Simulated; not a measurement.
# Sr2CuGe2Cl2, PBE: a self-consistent calculation at fixed positions

Program: an electronic-structure code (development build), plane waves with its own PAW datasets. The cell is a known structure type with other elements put in, at an estimated volume. It was generated, and needn't be a real material.

## Input

Lengths are in Å, energies in eV and positions fractional. Keys for the starting density, mixing and convergence are left out.

```yaml
crystal:
  lattice:
    - [0.0, 4.229483, 0.0]
    - [4.229483, 0.0, 0.0]
    - [2.114742, 2.114742, -8.30894]
  atoms:
    - { symbol: Sr, position: [0.3922, 0.3922, 0.2156] }
    - { symbol: Sr, position: [0.6078, 0.6078, 0.7844] }
    - { symbol: Cu, position: [0.0, 0.0, 0.0] }
    - { symbol: Ge, position: [0.5, 0.0, 0.0] }
    - { symbol: Ge, position: [0.0, 0.5, 0.0] }
    - { symbol: Cl, position: [0.1832, 0.1832, 0.6336] }
    - { symbol: Cl, position: [0.8168, 0.8168, 0.3664] }
kpoints:
  mp_grid: { grid: [5, 5, 2], shift: [0.0, 0.0, 0.0] }
magnetization:
  spin_polarized: false
scf:
  occupations: { method: fermi_dirac }
  lower_state_search: "off"
hamiltonian:
  pseudopotentials: { kind: paw }
  xc: pbe
basis:
  ecutwfc: 420
```

## Result

- Free energy: -24464.8035 eV per cell, -3494.9719 eV per atom (its zero depends on the PAW datasets)
- Energy extrapolated to zero smearing: -24464.7222 eV per cell
- Valence electrons: 81
- k-points at the start of the run: 18
- Spin: not polarised

Electrons near each atom are the smooth valence density's integral over a sphere (radii in Å: Sr 1.40, Cu 1.40, Ge 1.40, Cl 1.28). The spheres may overlap, only waves up to 11 Å⁻¹ are summed, and the values aren't ionic charges.

| Atom | Electrons |
|---|---|
| Sr 1 | 8.20 |
| Sr 2 | 8.20 |
| Cu 3 | 19.67 |
| Ge 4 | 13.70 |
| Ge 5 | 13.70 |
| Cl 6 | 6.20 |
| Cl 7 | 6.20 |

Long-wave Fourier components of the smooth valence density, as its integral over the cell times exp(-iG·r), in electrons:

| h k l | d, Å | Re | Im |
|---|---|---|---|
| 0 0 1 | 8.309 | 39.8 | 0.00 |
| 0 0 2 | 4.154 | 26.5 | 0.00 |
| 0 1 0 | 4.099 | 10.5 | 0.00 |
| 1 0 0 | 4.099 | 10.5 | 0.00 |
| 0 1 1 | 4.099 | 10.5 | 0.00 |
| 1 0 1 | 4.099 | 10.5 | 0.00 |
| 0 1 -1 | 3.362 | 12.0 | 0.00 |
| 1 0 -1 | 3.362 | 12.0 | 0.00 |
| 0 1 2 | 3.362 | 12.0 | 0.00 |
| 1 0 2 | 3.362 | 12.0 | 0.00 |
| 1 -1 0 | 2.991 | 11.4 | 0.00 |
| 1 1 1 | 2.991 | 11.4 | 0.00 |
| 1 1 0 | 2.814 | -7.01 | 0.00 |
| 1 -1 1 | 2.814 | -7.01 | 0.00 |

This state isn't known to be the ground state.
